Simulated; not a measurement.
# NiS, r2SCAN: a self-consistent calculation at fixed positions

Program: an electronic-structure code (development build), plane waves with its own PAW datasets. The cell is a known structure type with other elements put in, at an estimated volume. It was generated, and needn't be a real material.

## Input

Lengths are in Å, energies in eV and positions fractional. Keys for the starting density, mixing and convergence are left out.

```yaml
crystal:
  lattice:
    - [0.0, 2.65461652, 2.65461652]
    - [2.65461652, 0.0, 2.65461652]
    - [2.65461652, 2.65461652, 0.0]
  atoms:
    - { symbol: Ni, position: [0.0, 0.0, 0.0], spin: 2.0 }
    - { symbol: S, position: [0.25, 0.25, 0.25] }
kpoints:
  mp_grid: { grid: [6, 6, 6], shift: [0.0, 0.0, 0.0] }
magnetization:
  spin_polarized: true
scf:
  occupations: { method: fermi_dirac }
hamiltonian:
  pseudopotentials: { kind: paw }
  xc: r2scan
basis:
  ecutwfc: 500
```

## Result

- Free energy: -6751.7294 eV per cell, -3375.8647 eV per atom (its zero depends on the PAW datasets)
- Energy extrapolated to zero smearing: -6751.6962 eV per cell
- Valence electrons: 24
- k-points at the start of the run: 16
- Spin: collinear
- Total spin moment of the cell: about 1.6 μB

Electrons near each atom are the smooth valence density's integral over a sphere (radii in Å: Ni 1.38, S 1.32). The spheres may overlap, only waves up to 11 Å⁻¹ are summed, and the values aren't ionic charges. The spin moments are the program's own, from other spheres that don't overlap.

| Atom | Electrons | Spin moment, μB |
|---|---|---|
| Ni 1 | 17.60 | 1.23 |
| S 2 | 5.41 | 0.24 |

Long-wave Fourier components of the smooth valence density, as the integral over the cell of the density times exp(-iG·r), in electrons:

| h k l | d, Å | Re | Im |
|---|---|---|---|
| 0 0 1 | 3.065 | 13.6 | -2.70 |
| 0 1 0 | 3.065 | 13.6 | -2.70 |
| 1 0 0 | 3.065 | 13.6 | -2.70 |
| 1 1 1 | 3.065 | 13.6 | 2.70 |
| 0 1 1 | 2.655 | 10.7 | 0.00 |
| 1 0 1 | 2.655 | 10.7 | 0.00 |
| 1 1 0 | 2.655 | 10.7 | 0.00 |
| 0 1 -1 | 1.877 | 10.5 | 0.00 |
| 1 0 -1 | 1.877 | 10.5 | 0.00 |
| 1 1 2 | 1.877 | 10.5 | 0.00 |
| 1 -1 0 | 1.877 | 10.5 | 0.00 |
| 1 2 1 | 1.877 | 10.5 | 0.00 |
| 2 1 1 | 1.877 | 10.5 | 0.00 |
| 0 1 2 | 1.601 | 8.45 | 0.06 |

This state isn't known to be the ground state.
